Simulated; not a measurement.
# Cu2Pd4SnMn, PBE: a self-consistent calculation at fixed positions

Program: an electronic-structure code (development build), plane waves with its own PAW datasets. The cell is a known structure type with other elements put in, at an estimated volume. It was generated, and needn't be a real material.

## Input

Lengths are in Å, energies in eV and positions fractional. Keys for the starting density, mixing and convergence are left out.

```yaml
crystal:
  lattice:
    - [5.089957, 0.0, 0.0]
    - [0.0, 5.089957, 0.0]
    - [0.0, 0.0, 5.089957]
  atoms:
    - { symbol: Cu, position: [0.0, 0.5, 0.5003] }
    - { symbol: Cu, position: [0.5, 0.0, 0.4997] }
    - { symbol: Pd, position: [0.2552, 0.2551, 0.2554] }
    - { symbol: Pd, position: [0.2551, 0.7448, 0.7446] }
    - { symbol: Pd, position: [0.7448, 0.7449, 0.2554] }
    - { symbol: Pd, position: [0.7449, 0.2552, 0.7446] }
    - { symbol: Sn, position: [0.0, 0.0, 0.0] }
    - { symbol: Mn, position: [0.5, 0.5, 0.0] }
kpoints:
  mp_grid: { grid: [4, 4, 4], shift: [0.5, 0.5, 0.5] }
magnetization:
  spin_polarized: false
scf:
  occupations: { method: gaussian, width: 0.0347 }
  lower_state_search: "off"
hamiltonian:
  pseudopotentials: { kind: paw }
  xc: pbe
basis:
  ecutwfc: 420
```

## Result

- Free energy: -51052.7353 eV per cell, -6381.5919 eV per atom (its zero depends on the PAW datasets)
- Energy extrapolated to zero smearing: -51052.7275 eV per cell
- Valence electrons: 139
- k-points at the start of the run: 8
- Spin: not polarised

Electrons near each atom are the smooth valence density's integral over a sphere (radii in Å: Cu 1.40, Pd 1.40, Sn 1.40, Mn 1.40). The spheres may overlap, only waves up to 11 Å⁻¹ are summed, and the values aren't ionic charges.

| Atom | Electrons |
|---|---|
| Cu 1 | 19.53 |
| Cu 2 | 19.53 |
| Pd 3 | 17.93 |
| Pd 4 | 17.93 |
| Pd 5 | 17.93 |
| Pd 6 | 17.93 |
| Sn 7 | 13.26 |
| Mn 8 | 15.37 |

Long-wave Fourier components of the smooth valence density, as its integral over the cell times exp(-iG·r), in electrons:

| h k l | d, Å | Re | Im |
|---|---|---|---|
| 0 0 1 | 5.090 | -12.0 | 0.00 |
| 0 1 0 | 5.090 | -3.71 | 0.00 |
| 1 0 0 | 5.090 | -3.71 | 0.00 |
| 0 1 1 | 3.599 | -1.99 | -0.08 |
| 0 1 -1 | 3.599 | -1.99 | 0.08 |
| 1 0 1 | 3.599 | -1.99 | 0.08 |
| 1 0 -1 | 3.599 | -1.99 | -0.08 |
| 1 1 0 | 3.599 | -10.5 | 0.00 |
| 1 -1 0 | 3.599 | -10.5 | 0.00 |
| 1 1 1 | 2.939 | 47.0 | 45.6 |
| 1 1 -1 | 2.939 | 47.0 | -45.6 |
| 1 -1 1 | 2.939 | 47.0 | -45.6 |
| 1 -1 -1 | 2.939 | 47.0 | 45.6 |
| 0 0 2 | 2.545 | 2.97 | 0.00 |

This state isn't known to be the ground state.
